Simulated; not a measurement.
# SH2, r2SCAN: a self-consistent calculation at fixed positions

Program: an electronic-structure code (development build), plane waves with its own PAW datasets. The system is an isolated atom, molecule or cluster in a periodic box.

## Input

Lengths are in Å, energies in eV and positions fractional. Keys for the starting density, mixing and convergence are left out.

```yaml
crystal:
  lattice:
    - [13.073835, 0.0, 0.0]
    - [0.0, 12.312256, 0.0]
    - [0.0, 0.0, 12.50065]
  atoms:
    - { symbol: S, position: [0.498398139, 0.539897429, 0.518001327] }
    - { symbol: H, position: [0.566699403, 0.479856905, 0.453168475] }
    - { symbol: H, position: [0.433300597, 0.460102571, 0.546831525] }
kpoints:
  mp_grid: { grid: [1, 1, 1], shift: [0.0, 0.0, 0.0] }
magnetization:
  spin_polarized: false
scf:
  occupations: { method: gaussian, width: 0.0657 }
  lower_state_search: "off"
hamiltonian:
  pseudopotentials: { kind: paw }
  xc: r2scan
basis:
  ecutwfc: 500
```

## Result

- Free energy: -937.8764 eV per cell, -312.6255 eV per atom (its zero depends on the PAW datasets)
- Energy extrapolated to zero smearing: -937.8764 eV per cell
- Valence electrons: 8
- k-points at the start of the run: 1
- Spin: not polarised

Electrons near each atom are the smooth valence density's integral over a sphere (radii in Å: S 1.32, H 0.66). The spheres may overlap, only waves up to 11 Å⁻¹ are summed, and the values aren't ionic charges.

| Atom | Electrons |
|---|---|
| S 1 | 5.55 |
| H 2 | 0.69 |
| H 3 | 0.75 |

Long-wave Fourier components of the smooth valence density, as its integral over the cell times exp(-iG·r), in electrons:

| h k l | d, Å | Re | Im |
|---|---|---|---|
| 1 0 0 | 13.074 | -7.54 | -0.06 |
| 0 0 1 | 12.501 | -7.52 | 0.67 |
| 0 1 0 | 12.312 | -7.42 | 1.15 |
| 1 0 1 | 9.035 | 7.22 | -0.57 |
| 1 0 -1 | 9.035 | 6.95 | 0.70 |
| 1 1 0 | 8.963 | 6.98 | -1.07 |
| 1 -1 0 | 8.963 | 7.00 | 1.16 |
| 0 1 1 | 8.772 | 6.86 | -1.69 |
| 0 1 -1 | 8.772 | 7.09 | -0.47 |
| 1 1 1 | 7.284 | -6.58 | 1.54 |
| 1 1 -1 | 7.284 | -6.54 | 0.46 |
| 1 -1 1 | 7.284 | -6.82 | -0.47 |
| 1 -1 -1 | 7.284 | -6.34 | -1.72 |
| 2 0 0 | 6.537 | 6.30 | 0.10 |

This state isn't known to be the ground state.
